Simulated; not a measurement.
# B2Ho, r2SCAN: a self-consistent calculation at fixed positions

Program: an electronic-structure code (development build), plane waves with its own PAW datasets. The cell matches entry 1510717 of the Crystallography Open Database, at 0.998 times its volume per atom.

## Input

Lengths are in Å, energies in eV and positions fractional. Keys for the starting density, mixing and convergence are left out.

```yaml
crystal:
  lattice:
    - [3.278384, 0.0, 0.0]
    - [-1.639192, 2.839165, 0.0]
    - [0.0, 0.0, 3.80996]
  atoms:
    - { symbol: B, position: [0.3333, 0.6667, 0.5] }
    - { symbol: B, position: [0.6666, 0.3333, 0.5] }
    - { symbol: Ho, position: [0.0, 0.0, 0.0] }
kpoints:
  mp_grid: { grid: [6, 6, 5], shift: [0.0, 0.0, 0.0] }
magnetization:
  spin_polarized: false
scf:
  occupations: { method: fermi_dirac, width: 0.0713 }
  lower_state_search: "off"
hamiltonian:
  pseudopotentials: { kind: paw }
  xc: r2scan
basis:
  ecutwfc: 500
```

## Result

- Free energy: -11642.3642 eV per cell, -3880.7881 eV per atom (its zero depends on the PAW datasets)
- Energy extrapolated to zero smearing: -11642.2754 eV per cell
- Valence electrons: 27
- k-points at the start of the run: 39
- Spin: not polarised

Electrons near each atom are the smooth valence density's integral over a sphere (radii in Å: B 1.15, Ho 1.40). The spheres may overlap, only waves up to 11 Å⁻¹ are summed, and the values aren't ionic charges.

| Atom | Electrons |
|---|---|
| B 1 | 2.98 |
| B 2 | 2.98 |
| Ho 3 | 19.14 |

Long-wave Fourier components of the smooth valence density, as its integral over the cell times exp(-iG·r), in electrons:

| h k l | d, Å | Re | Im |
|---|---|---|---|
| 0 0 1 | 3.810 | 11.8 | 0.00 |
| 0 1 0 | 2.839 | 11.7 | 0.00 |
| 1 0 0 | 2.839 | 11.7 | 0.00 |
| 1 -1 0 | 2.839 | 11.7 | 0.00 |
| 0 1 1 | 2.277 | 11.5 | 0.00 |
| 0 1 -1 | 2.277 | 11.5 | 0.00 |
| 1 0 1 | 2.277 | 11.5 | 0.00 |
| 1 0 -1 | 2.277 | 11.5 | 0.00 |
| 1 -1 1 | 2.277 | 11.5 | 0.00 |
| 1 -1 -1 | 2.277 | 11.5 | 0.00 |
| 0 0 2 | 1.905 | 9.39 | 0.00 |
| 1 1 0 | 1.639 | 7.16 | 0.00 |
| 1 -2 0 | 1.639 | 7.16 | 0.00 |
| 2 -1 0 | 1.639 | 7.16 | 0.00 |

A later search on this cell and these settings reached a state 61 meV per atom lower, so the state above isn't the ground state.
